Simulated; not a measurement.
# CuO6GdBa2, r2SCAN: a self-consistent calculation at fixed positions

Program: an electronic-structure code (development build), plane waves with its own PAW datasets. The cell is a known structure type with other elements put in, at an estimated volume. It was generated, and needn't be a real material.

## Input

Lengths are in Å, energies in eV and positions fractional. Keys for the starting density, mixing and convergence are left out.

```yaml
crystal:
  lattice:
    - [0.0, 5.95977452, 0.0]
    - [5.95977452, 0.0, 0.0]
    - [2.97988726, 2.97988726, -4.23245552]
  atoms:
    - { symbol: Cu, position: [0.5, 0.5, 0.0] }
    - { symbol: O, position: [0.269, 0.269, 0.462] }
    - { symbol: O, position: [0.731, 0.731, 0.538] }
    - { symbol: Gd, position: [0.0, 0.0, 0.0] }
    - { symbol: O, position: [0.3, 0.242, 0.0] }
    - { symbol: O, position: [0.242, 0.7, 0.0] }
    - { symbol: O, position: [0.7, 0.758, 0.0] }
    - { symbol: O, position: [0.758, 0.3, 0.0] }
    - { symbol: Ba, position: [0.75, 0.25, 0.5] }
    - { symbol: Ba, position: [0.25, 0.75, 0.5] }
kpoints:
  mp_grid: { grid: [4, 4, 4], shift: [0.0, 0.0, 0.5] }
magnetization:
  spin_polarized: false
scf:
  occupations: { method: fermi_dirac }
  lower_state_search: standard
hamiltonian:
  pseudopotentials: { kind: paw }
  xc: r2scan
basis:
  ecutwfc: 500
```

## Result

- Free energy: -31316.0973 eV per cell, -3131.6097 eV per atom (its zero depends on the PAW datasets)
- Energy extrapolated to zero smearing: -31315.9824 eV per cell
- Valence electrons: 93
- k-points at the start of the run: 32 (the crystal's symmetry wasn't imposed)
- Spin: not polarised

Electrons near each atom are the smooth valence density's integral over a sphere (radii in Å: Cu 1.40, O 0.95, Gd 1.40, Ba 1.40). The spheres may overlap, only waves up to 11 Å⁻¹ are summed, and the values aren't ionic charges.

| Atom | Electrons |
|---|---|
| Cu 1 | 19.41 |
| O 2 | 5.60 |
| O 3 | 5.60 |
| Gd 4 | 15.94 |
| O 5 | 5.60 |
| O 6 | 5.60 |
| O 7 | 5.60 |
| O 8 | 5.60 |
| Ba 9 | 7.37 |
| Ba 10 | 7.37 |

Long-wave Fourier components of the smooth valence density, as its integral over the cell times exp(-iG·r), in electrons:

| h k l | d, Å | Re | Im |
|---|---|---|---|
| 0 1 0 | 4.873 | -6.81 | 0.00 |
| 0 1 1 | 4.873 | -6.81 | 0.00 |
| 1 0 0 | 4.873 | -6.81 | 0.00 |
| 1 0 1 | 4.873 | -6.81 | 0.00 |
| 0 0 1 | 4.232 | 29.0 | 0.00 |
| 1 1 1 | 4.214 | 28.4 | 0.00 |
| 1 -1 0 | 4.214 | 28.4 | 0.00 |
| 1 1 0 | 2.986 | 22.3 | 0.00 |
| 1 1 2 | 2.986 | 22.3 | 0.00 |
| 1 -1 1 | 2.986 | 22.3 | 0.00 |
| 1 -1 -1 | 2.986 | 22.3 | 0.00 |
| 0 2 1 | 2.980 | 24.1 | 0.00 |
| 2 0 1 | 2.980 | 24.1 | 0.00 |
| 0 1 2 | 2.550 | -3.49 | 0.00 |

This state isn't known to be the ground state.
